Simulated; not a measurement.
# CaAu2Ge2, a composed functional: a self-consistent calculation at fixed positions

Program: an electronic-structure code (development build), plane waves with its own PAW datasets. The cell matches entry 7209401 of the Crystallography Open Database, at 1.013 times its volume per atom.

## Input

Lengths are in Å, energies in eV and positions fractional. Keys for the starting density, mixing and convergence are left out.

```yaml
crystal:
  lattice:
    - [0.0, 4.449364, 0.0]
    - [4.449364, 0.0, 0.0]
    - [2.224682, 2.224682, -5.137358]
  atoms:
    - { symbol: Ca, position: [0.0, 0.0, 0.0] }
    - { symbol: Au, position: [0.75, 0.25, 0.5] }
    - { symbol: Au, position: [0.25, 0.75, 0.5] }
    - { symbol: Ge, position: [0.379, 0.379, 0.242] }
    - { symbol: Ge, position: [0.621, 0.621, 0.758] }
kpoints:
  mp_grid: { grid: [5, 5, 4], shift: [0.0, 0.0, 0.0] }
magnetization:
  spin_polarized: false
scf:
  occupations: { method: fermi_dirac }
  lower_state_search: "off"
hamiltonian:
  pseudopotentials: { kind: paw }
  xc: { exchange: { slater: 0.1, rpw86: 0.9 }, correlation: lyp }
basis:
  ecutwfc: 420
```

## Result

- Free energy: -36791.1001 eV per cell, -7358.2200 eV per atom (its zero depends on the PAW datasets)
- Energy extrapolated to zero smearing: -36791.0627 eV per cell
- Valence electrons: 76
- k-points at the start of the run: 33
- Spin: not polarised

Electrons near each atom are the smooth valence density's integral over a sphere (radii in Å: Ca 1.40, Au 1.40, Ge 1.40). The spheres may overlap, only waves up to 11 Å⁻¹ are summed, and the values aren't ionic charges.

| Atom | Electrons |
|---|---|
| Ca 1 | 8.39 |
| Au 2 | 18.00 |
| Au 3 | 18.00 |
| Ge 4 | 13.13 |
| Ge 5 | 13.13 |

Long-wave Fourier components of the smooth valence density, as its integral over the cell times exp(-iG·r), in electrons:

| h k l | d, Å | Re | Im |
|---|---|---|---|
| 0 0 1 | 5.137 | -22.9 | 0.00 |
| 0 1 0 | 4.083 | -9.35 | 0.00 |
| 0 1 1 | 4.083 | -9.35 | 0.00 |
| 1 0 0 | 4.083 | -9.35 | 0.00 |
| 1 0 1 | 4.083 | -9.35 | 0.00 |
| 1 1 1 | 3.146 | 1.27 | 0.00 |
| 1 -1 0 | 3.146 | 1.26 | 0.00 |
| 0 1 2 | 2.714 | 16.9 | 0.00 |
| 0 1 -1 | 2.714 | 16.9 | 0.00 |
| 1 0 2 | 2.714 | 16.9 | 0.00 |
| 1 0 -1 | 2.714 | 16.9 | 0.00 |
| 1 1 0 | 2.683 | 27.0 | 0.00 |
| 1 1 2 | 2.683 | 27.0 | 0.00 |
| 1 -1 1 | 2.683 | 27.0 | 0.00 |

This state isn't known to be the ground state.
